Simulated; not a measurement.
# Ba2O6OsNa, r2SCAN: a self-consistent calculation at fixed positions

Program: an electronic-structure code (development build), plane waves with its own PAW datasets. The cell is a crystal's, with a point defect. It was generated, and needn't be a real material.

## Input

Lengths are in Å, energies in eV and positions fractional. Keys for the starting density, mixing and convergence are left out.

```yaml
crystal:
  lattice:
    - [0.004616, 4.125962, 4.155146]
    - [4.172841, -0.01346, 4.173222]
    - [4.191871, 4.163068, -0.03249]
  atoms:
    - { symbol: Ba, position: [0.290836, 0.261214, 0.216866] }
    - { symbol: Ba, position: [0.717069, 0.754166, 0.740865] }
    - { symbol: O, position: [0.758824, 0.276762, 0.164594] }
    - { symbol: O, position: [0.204581, 0.815713, 0.211356] }
    - { symbol: Os, position: [0.222452, 0.758654, 0.748445] }
    - { symbol: O, position: [0.76593, 0.205473, 0.791028] }
    - { symbol: O, position: [0.242541, 0.236296, 0.747749] }
    - { symbol: O, position: [0.755867, 0.767138, 0.218476] }
    - { symbol: Na, position: [0.547664, 0.447631, 0.49051] }
    - { symbol: O, position: [0.974053, 0.014618, 0.973666] }
kpoints:
  mp_grid: { grid: [4, 4, 4], shift: [0.5, 0.0, 0.5] }
magnetization:
  spin_polarized: false
scf:
  occupations: { method: cold, width: 0.0403 }
  lower_state_search: "off"
hamiltonian:
  pseudopotentials: { kind: paw }
  xc: r2scan
basis:
  ecutwfc: 500
```

## Result

- Free energy: -28210.5332 eV per cell, -2821.0533 eV per atom (its zero depends on the PAW datasets)
- Energy extrapolated to zero smearing: -28210.5338 eV per cell
- Valence electrons: 81
- k-points at the start of the run: 32
- Spin: not polarised

Electrons near each atom are the smooth valence density's integral over a sphere (radii in Å: Ba 1.40, O 0.95, Os 1.40, Na 1.40). The spheres may overlap, only waves up to 11 Å⁻¹ are summed, and the values aren't ionic charges.

| Atom | Electrons |
|---|---|
| Ba 1 | 7.44 |
| Ba 2 | 7.44 |
| O 3 | 5.46 |
| O 4 | 5.39 |
| Os 5 | 14.69 |
| O 6 | 5.52 |
| O 7 | 5.43 |
| O 8 | 5.42 |
| Na 9 | 8.86 |
| O 10 | 5.37 |

Long-wave Fourier components of the smooth valence density, as the integral over the cell of the density times exp(-iG·r), in electrons:

| h k l | d, Å | Re | Im |
|---|---|---|---|
| 0 0 1 | 4.850 | 4.62 | 8.40 |
| 0 1 0 | 4.821 | 1.94 | 3.99 |
| 1 1 1 | 4.800 | 1.10 | 7.83 |
| 1 0 0 | 4.793 | -0.27 | -3.62 |
| 1 1 0 | 4.180 | 18.2 | 1.87 |
| 0 1 1 | 4.180 | 4.91 | 1.08 |
| 1 0 1 | 4.151 | 18.1 | 3.45 |
| 0 1 -1 | 2.963 | 13.2 | -2.40 |
| 1 0 -1 | 2.961 | 3.90 | -0.57 |
| 1 1 2 | 2.954 | 5.13 | 1.00 |
| 1 2 1 | 2.951 | 2.87 | 0.88 |
| 1 -1 0 | 2.937 | 3.89 | -6.30 |
| 2 1 1 | 2.928 | 11.8 | 2.20 |
| 1 1 -1 | 2.531 | 0.73 | -4.17 |

This state isn't known to be the ground state.
